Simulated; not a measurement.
# Ca2Ir2O6, PBE: a self-consistent calculation at fixed positions

Program: an electronic-structure code (development build), plane waves with its own PAW datasets. The cell is strained, with displaced atoms. It was generated, and needn't be a real material.

## Input

Lengths are in Å, energies in eV and positions fractional. Keys for the starting density, mixing and convergence are left out.

```yaml
crystal:
  lattice:
    - [3.181849, 0.037423, 0.029438]
    - [1.531966, -4.965162, 0.017124]
    - [-0.06851, 0.003553, -7.386606]
  atoms:
    - { symbol: Ca, position: [0.245195, 0.460662, 0.72249] }
    - { symbol: Ca, position: [0.774142, 0.528096, 0.245119] }
    - { symbol: Ir, position: [0.025496, 0.028384, 0.998063] }
    - { symbol: Ir, position: [0.042739, 0.952191, 0.505022] }
    - { symbol: O, position: [0.845465, 0.174258, 0.741095] }
    - { symbol: O, position: [0.195437, 0.884657, 0.25763] }
    - { symbol: O, position: [0.674103, 0.711188, 0.930318] }
    - { symbol: O, position: [0.453427, 0.25233, 0.445278] }
    - { symbol: O, position: [0.313986, 0.236908, 0.055664] }
    - { symbol: O, position: [0.563061, 0.795392, 0.542198] }
kpoints:
  mp_grid: { grid: [6, 4, 3], shift: [0.5, 0.5, 0.0] }
magnetization:
  spin_polarized: false
scf:
  occupations: { method: fermi_dirac }
  lower_state_search: "off"
hamiltonian:
  pseudopotentials: { kind: paw }
  xc: pbe
basis:
  ecutwfc: 420
```

## Result

- Free energy: -30904.5179 eV per cell, -3090.4518 eV per atom (its zero depends on the PAW datasets)
- Energy extrapolated to zero smearing: -30904.4157 eV per cell
- Valence electrons: 90
- k-points at the start of the run: 36
- Spin: not polarised

Electrons near each atom are the smooth valence density's integral over a sphere (radii in Å: Ca 1.40, Ir 1.40, O 0.95). The spheres may overlap, only waves up to 11 Å⁻¹ are summed, and the values aren't ionic charges.

| Atom | Electrons |
|---|---|
| Ca 1 | 8.83 |
| Ca 2 | 8.59 |
| Ir 3 | 16.69 |
| Ir 4 | 17.22 |
| O 5 | 5.74 |
| O 6 | 5.77 |
| O 7 | 5.56 |
| O 8 | 5.63 |
| O 9 | 5.93 |
| O 10 | 6.07 |

Long-wave Fourier components of the smooth valence density, as its integral over the cell times exp(-iG·r), in electrons:

| h k l | d, Å | Re | Im |
|---|---|---|---|
| 0 0 1 | 7.386 | -2.14 | 0.62 |
| 0 1 0 | 4.983 | 18.3 | -0.52 |
| 0 1 -1 | 4.133 | -4.92 | -4.34 |
| 0 1 1 | 4.128 | 2.90 | -6.59 |
| 0 0 2 | 3.693 | 15.5 | -1.83 |
| 1 0 0 | 3.051 | 12.2 | -4.51 |
| 1 1 0 | 3.010 | 12.5 | -6.19 |
| 0 1 -2 | 2.969 | 26.6 | 1.85 |
| 0 1 2 | 2.965 | 22.4 | 2.27 |
| 1 0 -1 | 2.837 | 4.96 | 0.68 |
| 1 1 -1 | 2.805 | 3.89 | -7.21 |
| 1 0 1 | 2.803 | 3.58 | 2.30 |
| 1 1 1 | 2.770 | -11.3 | -5.38 |
| 0 2 0 | 2.491 | 6.21 | 2.71 |

This state isn't known to be the ground state.
